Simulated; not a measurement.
# MgLiInAu, PBE: a self-consistent calculation at fixed positions

Program: an electronic-structure code (development build), plane waves with its own PAW datasets. The cell is a known structure type with other elements put in, then strained and with its atoms displaced. It was generated, and needn't be a real material.

## Input

Lengths are in Å, energies in eV and positions fractional. Keys for the starting density, mixing and convergence are left out.

```yaml
crystal:
  lattice:
    - [0.265498, 3.418274, 3.297914]
    - [3.402198, 0.061937, 3.501476]
    - [3.303343, 3.522981, 0.160792]
  atoms:
    - { symbol: Mg, position: [0.532842, 0.510949, 0.494709] }
    - { symbol: Li, position: [0.719284, 0.772613, 0.779711] }
    - { symbol: In, position: [0.054382, 0.938047, 0.982173] }
    - { symbol: Au, position: [0.209079, 0.253389, 0.248431] }
kpoints:
  mp_grid: { grid: [5, 5, 5], shift: [0.5, 0.0, 0.5] }
magnetization:
  spin_polarized: false
scf:
  occupations: { method: fermi_dirac }
  lower_state_search: "off"
hamiltonian:
  pseudopotentials: { kind: paw }
  xc: pbe
basis:
  ecutwfc: 420
```

## Result

- Free energy: -20876.8089 eV per cell, -5219.2022 eV per atom (its zero depends on the PAW datasets)
- Energy extrapolated to zero smearing: -20876.7896 eV per cell
- Valence electrons: 45
- k-points at the start of the run: 63
- Spin: not polarised

Electrons near each atom are the smooth valence density's integral over a sphere (radii in Å: Mg 1.40, Li 1.40, In 1.40, Au 1.40). The spheres may overlap, only waves up to 11 Å⁻¹ are summed, and the values aren't ionic charges.

| Atom | Electrons |
|---|---|
| Mg 1 | 9.09 |
| Li 2 | 2.81 |
| In 3 | 11.55 |
| Au 4 | 17.93 |

Long-wave Fourier components of the smooth valence density, as its integral over the cell times exp(-iG·r), in electrons:

| h k l | d, Å | Re | Im |
|---|---|---|---|
| 1 1 1 | 4.029 | -2.29 | 15.3 |
| 0 1 0 | 3.929 | 0.67 | -8.05 |
| 0 0 1 | 3.762 | 1.69 | -11.0 |
| 1 0 0 | 3.608 | 3.79 | -12.4 |
| 1 0 1 | 3.436 | 1.02 | -6.74 |
| 1 1 0 | 3.303 | 1.01 | -4.74 |
| 0 1 1 | 3.202 | 0.10 | 4.39 |
| 1 2 1 | 2.439 | 22.0 | 2.82 |
| 1 1 2 | 2.405 | 22.4 | 2.08 |
| 0 1 -1 | 2.402 | 22.8 | 0.77 |
| 2 1 1 | 2.361 | 20.8 | 0.59 |
| 1 -1 0 | 2.285 | 20.0 | -1.73 |
| 1 0 -1 | 2.181 | 19.8 | -1.23 |
| 2 1 2 | 2.095 | 3.53 | -2.97 |

This state isn't known to be the ground state.
